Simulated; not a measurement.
# PbBa3O, PBE: a self-consistent calculation at fixed positions

Program: an electronic-structure code (development build), plane waves with its own PAW datasets. The cell is strained, with displaced atoms. It was generated, and needn't be a real material.

## Input

Lengths are in Å, energies in eV and positions fractional. Keys for the starting density, mixing and convergence are left out.

```yaml
crystal:
  lattice:
    - [5.441179, 0.021632, -0.041109]
    - [0.021632, 5.499261, -0.072657]
    - [-0.041109, -0.072657, 5.603578]
  atoms:
    - { symbol: Pb, position: [0.991478, 0.005115, 0.040681] }
    - { symbol: Ba, position: [0.010327, 0.521718, 0.484056] }
    - { symbol: Ba, position: [0.506714, 0.019155, 0.53026] }
    - { symbol: Ba, position: [0.511146, 0.401086, 0.991944] }
    - { symbol: O, position: [0.481212, 0.522626, 0.515496] }
kpoints:
  mp_grid: { grid: [4, 4, 3], shift: [0.5, 0.5, 0.0] }
magnetization:
  spin_polarized: false
scf:
  occupations: { method: fermi_dirac }
  lower_state_search: "off"
hamiltonian:
  pseudopotentials: { kind: paw }
  xc: pbe
basis:
  ecutwfc: 420
```

## Result

- Free energy: -30326.3882 eV per cell, -6065.2776 eV per atom (its zero depends on the PAW datasets)
- Energy extrapolated to zero smearing: -30326.3777 eV per cell
- Valence electrons: 50
- k-points at the start of the run: 24
- Spin: not polarised

Electrons near each atom are the smooth valence density's integral over a sphere (radii in Å: Pb 1.40, Ba 1.40, O 0.95). The spheres may overlap, only waves up to 11 Å⁻¹ are summed, and the values aren't ionic charges.

| Atom | Electrons |
|---|---|
| Pb 1 | 12.09 |
| Ba 2 | 7.40 |
| Ba 3 | 7.40 |
| Ba 4 | 7.41 |
| O 5 | 5.57 |

Long-wave Fourier components of the smooth valence density, as its integral over the cell times exp(-iG·r), in electrons:

| h k l | d, Å | Re | Im |
|---|---|---|---|
| 0 0 1 | 5.602 | -1.15 | -1.41 |
| 0 1 0 | 5.498 | 0.37 | -3.46 |
| 1 0 0 | 5.441 | -0.94 | 0.25 |
| 0 1 -1 | 3.976 | 10.2 | -2.40 |
| 1 0 -1 | 3.932 | 9.22 | 6.24 |
| 1 1 0 | 3.882 | 9.10 | 4.48 |
| 1 0 1 | 3.874 | 9.36 | -3.02 |
| 0 1 1 | 3.873 | 10.5 | -5.68 |
| 1 -1 0 | 3.853 | 8.30 | -1.69 |
| 1 1 -1 | 3.235 | 13.9 | 2.65 |
| 1 -1 1 | 3.186 | 13.6 | -4.11 |
| 1 -1 -1 | 3.163 | 13.0 | -0.65 |
| 1 1 1 | 3.148 | 13.1 | -0.81 |
| 0 0 2 | 2.801 | 19.0 | -4.41 |

This state isn't known to be the ground state.
